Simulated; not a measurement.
# O4K4Ag4, r2SCAN: a self-consistent calculation at fixed positions

Program: an electronic-structure code (development build), plane waves with its own PAW datasets. The cell matches entry 1509420 of the Crystallography Open Database, at 0.985 times its volume per atom.

## Input

Lengths are in Å, energies in eV and positions fractional. Keys for the starting density, mixing and convergence are left out.

```yaml
crystal:
  lattice:
    - [-4.92953297, 4.92953297, 2.71596872]
    - [4.92953297, -4.92953297, 2.71596872]
    - [4.92953297, 4.92953297, -2.71596872]
  atoms:
    - { symbol: O, position: [0.249, 0.442, 0.189] }
    - { symbol: O, position: [0.558, 0.747, 0.807] }
    - { symbol: O, position: [0.253, 0.06, 0.811] }
    - { symbol: O, position: [0.94, 0.751, 0.193] }
    - { symbol: K, position: [0.745, 0.933, 0.186] }
    - { symbol: K, position: [0.067, 0.253, 0.812] }
    - { symbol: K, position: [0.747, 0.559, 0.814] }
    - { symbol: K, position: [0.441, 0.255, 0.188] }
    - { symbol: Ag, position: [0.397, 0.603, 0.5] }
    - { symbol: Ag, position: [0.397, 0.897, 0.794] }
    - { symbol: Ag, position: [0.103, 0.897, 0.5] }
    - { symbol: Ag, position: [0.103, 0.603, 0.206] }
kpoints:
  mp_grid: { grid: [4, 4, 3], shift: [0.5, 0.5, 0.0] }
magnetization:
  spin_polarized: false
scf:
  occupations: { method: fermi_dirac }
  lower_state_search: "off"
hamiltonian:
  pseudopotentials: { kind: paw }
  xc: r2scan
basis:
  ecutwfc: 500
```

## Result

- Free energy: -38859.7092 eV per cell, -3238.3091 eV per atom (its zero depends on the PAW datasets)
- Energy extrapolated to zero smearing: -38859.7092 eV per cell
- Valence electrons: 136
- k-points at the start of the run: 24
- Spin: not polarised

Electrons near each atom are the smooth valence density's integral over a sphere (radii in Å: O 0.95, K 1.40, Ag 1.40). The spheres may overlap, only waves up to 11 Å⁻¹ are summed, and the values aren't ionic charges.

| Atom | Electrons |
|---|---|
| O 1 | 5.57 |
| O 2 | 5.57 |
| O 3 | 5.57 |
| O 4 | 5.57 |
| K 5 | 7.89 |
| K 6 | 7.89 |
| K 7 | 7.89 |
| K 8 | 7.89 |
| Ag 9 | 18.07 |
| Ag 10 | 18.07 |
| Ag 11 | 18.07 |
| Ag 12 | 18.07 |

Long-wave Fourier components of the smooth valence density, as the integral over the cell of the density times exp(-iG·r), in electrons:

| h k l | d, Å | Re | Im |
|---|---|---|---|
| 0 0 1 | 6.971 | -4.68 | 0.00 |
| 1 -1 0 | 6.971 | -4.68 | 0.00 |
| 1 -1 1 | 4.929 | -10.5 | 0.00 |
| 1 -1 -1 | 4.929 | -10.5 | 0.00 |
| 1 0 0 | 4.758 | -0.56 | -37.2 |
| 1 0 -1 | 4.758 | -0.56 | 37.2 |
| 0 1 0 | 4.758 | -0.56 | 37.2 |
| 0 1 -1 | 4.758 | -0.56 | -37.2 |
| 0 0 2 | 3.486 | -26.5 | 0.00 |
| 2 -2 0 | 3.486 | -26.5 | 0.00 |
| 1 0 -2 | 3.423 | 0.12 | 7.34 |
| 2 -1 0 | 3.423 | 0.12 | -7.34 |
| 2 -1 -1 | 3.423 | 0.11 | 7.61 |
| 0 1 1 | 3.423 | 0.12 | 7.34 |

This state isn't known to be the ground state.
